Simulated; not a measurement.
# Bi2O2Br2, PBEsol with spin-orbit coupling: a self-consistent calculation at fixed positions

Program: an electronic-structure code (development build), plane waves with its own PAW datasets. The cell matches entry 1010421 of the Crystallography Open Database, at 1.040 times its volume per atom.

## Input

Lengths are in Å, energies in eV and positions fractional. Keys for the starting density, mixing and convergence are left out.

```yaml
crystal:
  lattice:
    - [3.971174, 0.0, 0.0]
    - [0.0, 3.971174, 0.0]
    - [0.0, 0.0, 8.215873]
  atoms:
    - { symbol: Bi, position: [0.0, 0.5, 0.153] }
    - { symbol: Bi, position: [0.5, 0.0, 0.847] }
    - { symbol: O, position: [0.0, 0.0, 0.0] }
    - { symbol: O, position: [0.5, 0.5, 0.0] }
    - { symbol: Br, position: [0.0, 0.5, 0.65] }
    - { symbol: Br, position: [0.5, 0.0, 0.35] }
kpoints:
  mp_grid: { grid: [5, 5, 3], shift: [0.0, 0.0, 0.0] }
magnetization:
  noncollinear: true
  spin_orbit: true
scf:
  occupations: { method: fermi_dirac }
hamiltonian:
  pseudopotentials: { kind: paw_fr }
  xc: pbesol
basis:
  ecutwfc: 420
```

## Result

- Free energy: -31162.1361 eV per cell, -5193.6893 eV per atom (its zero depends on the PAW datasets)
- Energy extrapolated to zero smearing: -31162.1360 eV per cell
- Valence electrons: 56
- k-points at the start of the run: 12
- Spin: spinor wavefunctions, with every site's spin moment under 0.01 μB

Electrons near each atom are the smooth valence density's integral over a sphere (radii in Å: Bi 1.40, O 0.95, Br 1.40). The spheres may overlap, only waves up to 11 Å⁻¹ are summed, and the values aren't ionic charges.

| Atom | Electrons |
|---|---|
| Bi 1 | 12.61 |
| Bi 2 | 12.61 |
| O 3 | 5.59 |
| O 4 | 5.59 |
| Br 5 | 6.01 |
| Br 6 | 6.01 |

Long-wave Fourier components of the smooth valence density, as its integral over the cell times exp(-iG·r), in electrons:

| h k l | d, Å | Re | Im |
|---|---|---|---|
| 0 0 1 | 8.216 | 19.6 | 0.00 |
| 0 0 2 | 4.108 | 0.54 | 0.00 |
| 0 1 1 | 3.575 | 0.00 | 8.95 |
| 0 1 -1 | 3.575 | 0.00 | -8.95 |
| 1 0 1 | 3.575 | 0.00 | -8.95 |
| 1 0 -1 | 3.575 | 0.00 | 8.95 |
| 0 1 2 | 2.855 | 0.00 | 18.8 |
| 0 1 -2 | 2.855 | 0.00 | -18.8 |
| 1 0 2 | 2.855 | 0.00 | -18.8 |
| 1 0 -2 | 2.855 | 0.00 | 18.8 |
| 1 1 0 | 2.808 | -11.0 | 0.00 |
| 1 -1 0 | 2.808 | -11.0 | 0.00 |
| 0 0 3 | 2.739 | -0.95 | 0.00 |
| 1 1 1 | 2.657 | 2.92 | 0.00 |

This state isn't known to be the ground state.
